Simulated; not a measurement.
# CrCu2Sb3, r2SCANh: a self-consistent calculation at fixed positions

Program: an electronic-structure code (development build), plane waves with its own PAW datasets. The cell is a known structure type with other elements put in, at an estimated volume. It was generated, and needn't be a real material.

## Input

Lengths are in Å, energies in eV and positions fractional. Keys for the starting density, mixing and convergence are left out.

```yaml
crystal:
  lattice:
    - [3.813746, 0.0, 0.0]
    - [0.0, 3.813746, 0.0]
    - [0.0, 0.0, 8.417554]
  atoms:
    - { symbol: Cr, position: [0.0, 0.0, 0.0], spin: 3.0 }
    - { symbol: Cu, position: [0.0, 0.5, 0.7365], spin: 1.0 }
    - { symbol: Cu, position: [0.5, 0.0, 0.2635], spin: 1.0 }
    - { symbol: Sb, position: [0.5, 0.5, 0.0] }
    - { symbol: Sb, position: [0.0, 0.5, 0.3835] }
    - { symbol: Sb, position: [0.5, 0.0, 0.6165] }
kpoints:
  mp_grid: { grid: [3, 3, 1], shift: [0, 0, 0] }
magnetization:
  spin_polarized: true
scf:
  occupations: { method: fermi_dirac, width: 0.0595 }
hamiltonian:
  pseudopotentials: { kind: paw }
  xc: r2scanh
basis:
  ecutwfc: 500
```

## Result

The hybrid ran on the mesh above. Its free energy and density were then corrected to a 5×5×2 mesh, by adding the change that an r2SCAN run showed between the two meshes.

- Free energy: -36138.5616 eV per cell, -6023.0936 eV per atom (its zero depends on the PAW datasets)
- Valence electrons: 97
- k-points at the start of the run: 3
- Spin: collinear
- Total spin moment of the cell: about 3.6 μB

Electrons near each atom are the smooth valence density's integral over a sphere (radii in Å: Cr 1.40, Cu 1.40, Sb 1.40). The spheres may overlap, only waves up to 11 Å⁻¹ are summed, and the values aren't ionic charges. The spin moments are the program's own, from other spheres that don't overlap.

| Atom | Electrons | Spin moment, μB |
|---|---|---|
| Cr 1 | 13.14 | 3.76 |
| Cu 2 | 18.36 | 0.01 |
| Cu 3 | 18.36 | 0.01 |
| Sb 4 | 13.23 | -0.13 |
| Sb 5 | 12.97 | 0.08 |
| Sb 6 | 12.97 | 0.08 |

Long-wave Fourier components of the smooth valence density, as its integral over the cell times exp(-iG·r), in electrons:

| h k l | d, Å | Re | Im |
|---|---|---|---|
| 0 0 1 | 8.418 | 3.37 | 0.00 |
| 0 0 2 | 4.209 | -7.66 | 0.00 |
| 0 1 0 | 3.814 | 0.19 | 0.00 |
| 1 0 0 | 3.814 | 0.19 | 0.00 |
| 0 1 1 | 3.474 | 0.32 | -17.7 |
| 0 1 -1 | 3.474 | 0.32 | 17.7 |
| 1 0 1 | 3.474 | 0.32 | 17.7 |
| 1 0 -1 | 3.474 | 0.32 | -17.7 |
| 0 1 2 | 2.826 | 0.60 | -11.9 |
| 0 1 -2 | 2.826 | 0.60 | 11.9 |
| 1 0 2 | 2.826 | 0.60 | 11.9 |
| 1 0 -2 | 2.826 | 0.60 | -11.9 |
| 0 0 3 | 2.806 | 34.4 | 0.00 |
| 1 1 0 | 2.697 | -27.0 | 0.00 |

This state isn't known to be the ground state.
